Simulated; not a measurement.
# ScRh, PBE: a self-consistent calculation at fixed positions

Program: an electronic-structure code (development build), plane waves with its own PAW datasets. The cell is strained, with displaced atoms. It was generated, and needn't be a real material.

## Input

Lengths are in Å, energies in eV and positions fractional. Keys for the starting density, mixing and convergence are left out.

```yaml
crystal:
  lattice:
    - [3.170381, -7.5e-05, 0.000197]
    - [-7.5e-05, 3.168517, -0.001346]
    - [0.000197, -0.001346, 3.164964]
  atoms:
    - { symbol: Sc, position: [0.495258, 0.514061, 0.516313] }
    - { symbol: Rh, position: [0.984841, 0.991164, 0.98151] }
kpoints:
  mp_grid: { grid: [6, 6, 6], shift: [0.0, 0.0, 0.0] }
magnetization:
  spin_polarized: false
scf:
  occupations: { method: fermi_dirac }
  lower_state_search: "off"
hamiltonian:
  pseudopotentials: { kind: paw }
  xc: pbe
basis:
  ecutwfc: 420
```

## Result

- Free energy: -8540.5446 eV per cell, -4270.2723 eV per atom (its zero depends on the PAW datasets)
- Energy extrapolated to zero smearing: -8540.5215 eV per cell
- Valence electrons: 28
- k-points at the start of the run: 112
- Spin: not polarised

Electrons near each atom are the smooth valence density's integral over a sphere (radii in Å: Sc 1.40, Rh 1.40). The spheres may overlap, only waves up to 11 Å⁻¹ are summed, and the values aren't ionic charges.

| Atom | Electrons |
|---|---|
| Sc 1 | 9.87 |
| Rh 2 | 16.37 |

Long-wave Fourier components of the smooth valence density, as the integral over the cell of the density times exp(-iG·r), in electrons:

| h k l | d, Å | Re | Im |
|---|---|---|---|
| 1 0 0 | 3.170 | 4.54 | 0.88 |
| 0 1 0 | 3.168 | 4.59 | 1.22 |
| 0 0 1 | 3.165 | 4.53 | 2.00 |
| 1 -1 0 | 2.241 | 12.5 | 0.86 |
| 1 1 0 | 2.241 | 12.4 | 0.90 |
| 0 1 -1 | 2.240 | 12.5 | -0.41 |
| 1 0 1 | 2.240 | 12.3 | 1.30 |
| 1 0 -1 | 2.240 | 12.5 | 0.45 |
| 0 1 1 | 2.238 | 12.3 | 0.45 |
| 1 -1 1 | 1.830 | 2.05 | 0.82 |
| 1 1 -1 | 1.829 | 2.12 | 0.04 |
| 1 1 1 | 1.829 | 1.96 | 2.06 |
| 1 -1 -1 | 1.829 | 2.18 | -1.21 |
| 2 0 0 | 1.585 | 6.89 | 0.97 |

This state isn't known to be the ground state.
